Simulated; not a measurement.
# YSb2Al2, r2SCAN: a self-consistent calculation at fixed positions

Program: an electronic-structure code (development build), plane waves with its own PAW datasets. The cell is a known structure type with other elements put in, at an estimated volume. It was generated, and needn't be a real material.

## Input

Lengths are in Å, energies in eV and positions fractional. Keys for the starting density, mixing and convergence are left out.

```yaml
crystal:
  lattice:
    - [4.559673, 0.0, 0.0]
    - [-2.279836, 3.948796, 0.0]
    - [0.0, 0.0, 7.26403]
  atoms:
    - { symbol: "Y", position: [0.0, 0.0, 0.0] }
    - { symbol: Sb, position: [0.3333, 0.6667, 0.2573] }
    - { symbol: Sb, position: [0.6667, 0.3333, 0.7427] }
    - { symbol: Al, position: [0.3333, 0.6667, 0.642] }
    - { symbol: Al, position: [0.6667, 0.3333, 0.358] }
kpoints:
  mp_grid: { grid: [5, 5, 3], shift: [0.0, 0.0, 0.0] }
magnetization:
  spin_polarized: false
scf:
  occupations: { method: fermi_dirac }
  lower_state_search: "off"
hamiltonian:
  pseudopotentials: { kind: paw }
  xc: r2scan
basis:
  ecutwfc: 500
```

## Result

- Free energy: -17939.5713 eV per cell, -3587.9143 eV per atom (its zero depends on the PAW datasets)
- Energy extrapolated to zero smearing: -17939.5024 eV per cell
- Valence electrons: 47
- k-points at the start of the run: 24
- Spin: not polarised

Electrons near each atom are the smooth valence density's integral over a sphere (radii in Å: Y 1.40, Sb 1.40, Al 1.40). The spheres may overlap, only waves up to 11 Å⁻¹ are summed, and the values aren't ionic charges.

| Atom | Electrons |
|---|---|
| Y 1 | 8.78 |
| Sb 2 | 13.29 |
| Sb 3 | 13.29 |
| Al 4 | 1.99 |
| Al 5 | 1.99 |

Long-wave Fourier components of the smooth valence density, as its integral over the cell times exp(-iG·r), in electrons:

| h k l | d, Å | Re | Im |
|---|---|---|---|
| 0 0 1 | 7.264 | 5.28 | 0.00 |
| 1 0 0 | 3.949 | -5.14 | 0.00 |
| 0 1 0 | 3.949 | -5.14 | 0.00 |
| 1 -1 0 | 3.949 | -5.16 | 0.00 |
| 0 0 2 | 3.632 | -14.6 | 0.00 |
| 1 0 1 | 3.469 | -9.18 | 0.00 |
| 1 0 -1 | 3.469 | 23.1 | 0.00 |
| 0 1 1 | 3.469 | 23.1 | 0.00 |
| 0 1 -1 | 3.469 | -9.18 | 0.00 |
| 1 -1 1 | 3.469 | 23.1 | 0.00 |
| 1 -1 -1 | 3.469 | -9.18 | 0.00 |
| 1 0 2 | 2.673 | 13.4 | 0.00 |
| 1 0 -2 | 2.673 | 11.6 | 0.00 |
| 0 1 2 | 2.673 | 11.6 | 0.00 |

This state isn't known to be the ground state.
